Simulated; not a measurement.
# W4Zr2, r2SCAN: a self-consistent calculation at fixed positions

Program: an electronic-structure code (development build), plane waves with its own PAW datasets. The cell matches entry 4031775 of the Crystallography Open Database, at 1.022 times its volume per atom.

## Input

Lengths are in Å, energies in eV and positions fractional. Keys for the starting density, mixing and convergence are left out.

```yaml
crystal:
  lattice:
    - [0.0, 3.84240947, 3.84240947]
    - [3.84240947, 0.0, 3.84240947]
    - [3.84240947, 3.84240947, 0.0]
  atoms:
    - { symbol: W, position: [0.625, 0.625, 0.625] }
    - { symbol: W, position: [0.125, 0.625, 0.625] }
    - { symbol: W, position: [0.625, 0.625, 0.125] }
    - { symbol: W, position: [0.625, 0.125, 0.625] }
    - { symbol: Zr, position: [0.0, 0.0, 0.0] }
    - { symbol: Zr, position: [0.25, 0.25, 0.25] }
kpoints:
  mp_grid: { grid: [4, 4, 4], shift: [0.0, 0.0, 0.0] }
magnetization:
  spin_polarized: false
scf:
  occupations: { method: fermi_dirac }
  lower_state_search: "off"
hamiltonian:
  pseudopotentials: { kind: paw }
  xc: r2scan
basis:
  ecutwfc: 500
```

## Result

- Free energy: -49980.1615 eV per cell, -8330.0269 eV per atom (its zero depends on the PAW datasets)
- Energy extrapolated to zero smearing: -49980.1381 eV per cell
- Valence electrons: 80
- k-points at the start of the run: 8
- Spin: not polarised

Electrons near each atom are the smooth valence density's integral over a sphere (radii in Å: W 1.40, Zr 1.40). The spheres may overlap, only waves up to 11 Å⁻¹ are summed, and the values aren't ionic charges.

| Atom | Electrons |
|---|---|
| W 1 | 12.59 |
| W 2 | 12.59 |
| W 3 | 12.59 |
| W 4 | 12.59 |
| Zr 5 | 9.91 |
| Zr 6 | 9.91 |

Long-wave Fourier components of the smooth valence density, as its integral over the cell times exp(-iG·r), in electrons:

| h k l | d, Å | Re | Im |
|---|---|---|---|
| 0 1 0 | 4.437 | -6.10 | 6.10 |
| 1 0 0 | 4.437 | -6.10 | 6.10 |
| 0 0 1 | 4.437 | -6.10 | 6.10 |
| 1 1 1 | 4.437 | -6.10 | -6.10 |
| 0 1 -1 | 2.717 | 10.3 | 0.00 |
| 1 0 -1 | 2.717 | 10.3 | 0.00 |
| 1 -1 0 | 2.717 | 10.3 | 0.00 |
| 1 2 1 | 2.717 | 10.3 | 0.00 |
| 2 1 1 | 2.717 | 10.3 | 0.00 |
| 1 1 2 | 2.717 | 10.3 | 0.00 |
| 0 2 1 | 2.317 | 11.2 | 11.2 |
| 1 -1 1 | 2.317 | 11.2 | -11.2 |
| 1 -1 -1 | 2.317 | 11.2 | 11.2 |
| 2 0 1 | 2.317 | 11.2 | 11.2 |

This state isn't known to be the ground state.
